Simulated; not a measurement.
# CoMn2, PBEsol: a self-consistent calculation at fixed positions

Program: an electronic-structure code (development build), plane waves with its own PAW datasets. The cell is a known structure type with other elements put in, at an estimated volume, with no exact symmetry. It was generated, and needn't be a real material.

## Input

Lengths are in Å, energies in eV and positions fractional. Keys for the starting density, mixing and convergence are left out.

```yaml
crystal:
  lattice:
    - [-0.003583, 2.844156, 2.858699]
    - [2.775624, 0.00592, 2.849195]
    - [2.798212, 2.857241, -0.016668]
  atoms:
    - { symbol: Co, position: [0.989045, 0.991336, 0.016736], spin: 2.54, spin_axis: [0.94126, -0.05704, -0.33282] }
    - { symbol: Mn, position: [0.26121, 0.25416, 0.235992], spin: 3.81, spin_axis: [-0.27122, -0.12456, 0.95442] }
    - { symbol: Mn, position: [0.742443, 0.748694, 0.75523], spin: 3.81, spin_axis: [-0.63433, 0.198, -0.74728] }
kpoints:
  mp_grid: { grid: [6, 6, 6], shift: [0.0, 0.5, 0.5] }
magnetization:
  noncollinear: true
  spin_orbit: false
scf:
  occupations: { method: fermi_dirac, width: 0.0876 }
hamiltonian:
  pseudopotentials: { kind: paw }
  xc: pbesol
basis:
  ecutwfc: 420
```

## Result

The moments were held by a constraint that the input above leaves out: spin_locking {"lock_directions": true}.

- Free energy: -12828.2637 eV per cell, -4276.0879 eV per atom (its zero depends on the PAW datasets)
- Energy extrapolated to zero smearing: -12828.2205 eV per cell
- Valence electrons: 47
- k-points at the start of the run: 216
- Spin: spinor wavefunctions
- Total spin moment of the cell: about (-3.1, 0.2, 0.7) μB

Electrons near each atom are the smooth valence density's integral over a sphere (radii in Å: Co 1.39, Mn 1.40). The spheres may overlap, only waves up to 11 Å⁻¹ are summed, and the values aren't ionic charges. The spin moments are the program's own, under a smooth weight round each atom that overlaps its neighbours', so an atom can show some of a neighbour's spin and they needn't add up to the total.

| Atom | Electrons | Spin moment (x, y, z), μB |
|---|---|---|
| Co 1 | 16.96 | -0.06, 0.01, 0.02 |
| Mn 2 | 14.37 | -0.84, -0.38, 2.92 |
| Mn 3 | 14.36 | -1.97, 0.61, -2.30 |

Long-wave Fourier components of the smooth valence density, as its integral over the cell times exp(-iG·r), in electrons:

| h k l | d, Å | Re | Im |
|---|---|---|---|
| 0 0 1 | 3.291 | 14.4 | -1.36 |
| 1 0 0 | 3.271 | 11.8 | 0.93 |
| 1 1 1 | 3.265 | 13.5 | 0.24 |
| 0 1 0 | 3.256 | 12.7 | 0.72 |
| 1 1 0 | 2.862 | -7.77 | 1.94 |
| 1 0 1 | 2.848 | -7.71 | -0.77 |
| 0 1 1 | 2.789 | -7.56 | -0.99 |
| 0 1 -1 | 2.021 | 24.6 | 0.98 |
| 2 1 1 | 2.016 | 24.6 | 0.77 |
| 1 0 -1 | 2.007 | 24.3 | 1.07 |
| 1 1 2 | 1.999 | 24.4 | -0.31 |
| 1 2 1 | 1.988 | 24.3 | 0.66 |
| 1 -1 0 | 1.986 | 24.3 | 0.10 |
| 1 1 -1 | 1.728 | 6.27 | 1.96 |
